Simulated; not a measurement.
# Sr2PdO3, r2SCAN with spin-orbit coupling: a self-consistent calculation at fixed positions

Program: an electronic-structure code (development build), plane waves with its own PAW datasets. The cell matches entry 1008073 of the Crystallography Open Database, at 1.012 times its volume per atom.

## Input

Lengths are in Å, energies in eV and positions fractional. Keys for the starting density, mixing and convergence are left out.

```yaml
crystal:
  lattice:
    - [0.0, 3.557892, 0.0]
    - [3.985562, 0.0, 0.0]
    - [1.992781, 1.778946, -6.445166]
  atoms:
    - { symbol: Sr, position: [0.355, 0.355, 0.29] }
    - { symbol: Sr, position: [0.645, 0.645, 0.71] }
    - { symbol: Pd, position: [0.0, 0.0, 0.0], spin: 1, spin_axis: [0.28563, 0.25498, -0.9238] }
    - { symbol: O, position: [0.0, 0.5, 0.0] }
    - { symbol: O, position: [0.16, 0.16, 0.68] }
    - { symbol: O, position: [0.84, 0.84, 0.32] }
kpoints:
  mp_grid: { grid: [5, 5, 3], shift: [0.0, 0.0, 0.5] }
magnetization:
  noncollinear: true
  spin_orbit: true
scf:
  occupations: { method: gaussian, width: 0.0681 }
hamiltonian:
  pseudopotentials: { kind: paw_fr }
  xc: r2scan
basis:
  ecutwfc: 500
```

## Result

- Free energy: -15791.5607 eV per cell, -2631.9268 eV per atom (its zero depends on the PAW datasets)
- Energy extrapolated to zero smearing: -15791.5607 eV per cell
- Valence electrons: 56
- k-points at the start of the run: 38
- Spin: spinor wavefunctions, with every site's spin moment under 0.01 μB

Electrons near each atom are the smooth valence density's integral over a sphere (radii in Å: Sr 1.40, Pd 1.40, O 0.95). The spheres may overlap, only waves up to 11 Å⁻¹ are summed, and the values aren't ionic charges.

| Atom | Electrons |
|---|---|
| Sr 1 | 8.10 |
| Sr 2 | 8.10 |
| Pd 3 | 17.64 |
| O 4 | 5.77 |
| O 5 | 5.65 |
| O 6 | 5.65 |

Long-wave Fourier components of the smooth valence density, as its integral over the cell times exp(-iG·r), in electrons:

| h k l | d, Å | Re | Im |
|---|---|---|---|
| 0 0 1 | 6.445 | 12.9 | 0.00 |
| 0 1 0 | 3.808 | 6.64 | 0.00 |
| 0 1 1 | 3.808 | 6.64 | 0.00 |
| 1 0 0 | 3.430 | 16.2 | 0.00 |
| 1 0 1 | 3.430 | 16.2 | 0.00 |
| 0 0 2 | 3.223 | 1.96 | 0.00 |
| 0 1 2 | 2.922 | 6.29 | 0.00 |
| 0 1 -1 | 2.922 | 6.29 | 0.00 |
| 1 0 2 | 2.740 | 14.0 | 0.00 |
| 1 0 -1 | 2.740 | 14.0 | 0.00 |
| 1 1 1 | 2.654 | 22.5 | 0.00 |
| 1 -1 0 | 2.654 | 22.5 | 0.00 |
| 1 1 0 | 2.454 | 0.63 | 0.00 |
| 1 1 2 | 2.454 | 0.63 | 0.00 |

This state isn't known to be the ground state.
